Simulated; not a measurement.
# CrF6K2Na, r2SCAN: a self-consistent calculation at fixed positions

Program: an electronic-structure code (development build), plane waves with its own PAW datasets. The cell is strained, with displaced atoms. It was generated, and needn't be a real material.

## Input

Lengths are in Å, energies in eV and positions fractional. Keys for the starting density, mixing and convergence are left out.

```yaml
crystal:
  lattice:
    - [0.004818, 4.35201, 4.254052]
    - [4.086223, 0.097634, 4.161236]
    - [4.137439, 4.310409, 0.046419]
  atoms:
    - { symbol: Cr, position: [0.98359, 0.993192, 0.006155] }
    - { symbol: F, position: [0.779429, 0.214426, 0.252387] }
    - { symbol: F, position: [0.218369, 0.806314, 0.236439] }
    - { symbol: F, position: [0.244903, 0.775933, 0.747106] }
    - { symbol: F, position: [0.789123, 0.223379, 0.761376] }
    - { symbol: F, position: [0.220158, 0.231364, 0.78745] }
    - { symbol: F, position: [0.767677, 0.763095, 0.249136] }
    - { symbol: K, position: [0.25631, 0.257144, 0.251786] }
    - { symbol: K, position: [0.730893, 0.765452, 0.751162] }
    - { symbol: Na, position: [0.462109, 0.508834, 0.519593] }
kpoints:
  mp_grid: { grid: [4, 4, 4], shift: [0.5, 0.5, 0.5] }
magnetization:
  spin_polarized: false
scf:
  occupations: { method: fermi_dirac }
  lower_state_search: "off"
hamiltonian:
  pseudopotentials: { kind: paw }
  xc: r2scan
basis:
  ecutwfc: 500
```

## Result

- Free energy: -12825.5988 eV per cell, -1282.5599 eV per atom (its zero depends on the PAW datasets)
- Energy extrapolated to zero smearing: -12825.3946 eV per cell
- Valence electrons: 83
- k-points at the start of the run: 32
- Spin: not polarised

Electrons near each atom are the smooth valence density's integral over a sphere (radii in Å: Cr 1.40, F 0.96, K 1.40, Na 1.40). The spheres may overlap, only waves up to 11 Å⁻¹ are summed, and the values aren't ionic charges.

| Atom | Electrons |
|---|---|
| Cr 1 | 14.09 |
| F 2 | 6.74 |
| F 3 | 6.73 |
| F 4 | 6.75 |
| F 5 | 6.75 |
| F 6 | 6.74 |
| F 7 | 6.75 |
| K 8 | 7.80 |
| K 9 | 7.81 |
| Na 10 | 8.55 |

Long-wave Fourier components of the smooth valence density, as its integral over the cell times exp(-iG·r), in electrons:

| h k l | d, Å | Re | Im |
|---|---|---|---|
| 1 1 1 | 4.893 | 7.52 | 0.47 |
| 1 0 0 | 4.887 | 9.02 | -0.86 |
| 0 0 1 | 4.826 | 6.07 | 0.33 |
| 0 1 0 | 4.746 | 11.1 | 0.67 |
| 1 0 1 | 4.280 | 18.6 | -0.55 |
| 1 1 0 | 4.183 | 18.2 | 0.58 |
| 0 1 1 | 4.109 | 17.9 | -2.95 |
| 2 1 1 | 3.042 | 15.3 | 4.25 |
| 1 1 2 | 2.985 | 14.8 | -0.59 |
| 1 0 -1 | 2.948 | 14.6 | 3.05 |
| 1 -1 0 | 2.944 | 16.0 | 4.24 |
| 0 1 -1 | 2.943 | 15.4 | 0.51 |
| 1 2 1 | 2.914 | 14.6 | -1.26 |
| 2 1 2 | 2.597 | -1.48 | 0.65 |

This state isn't known to be the ground state.
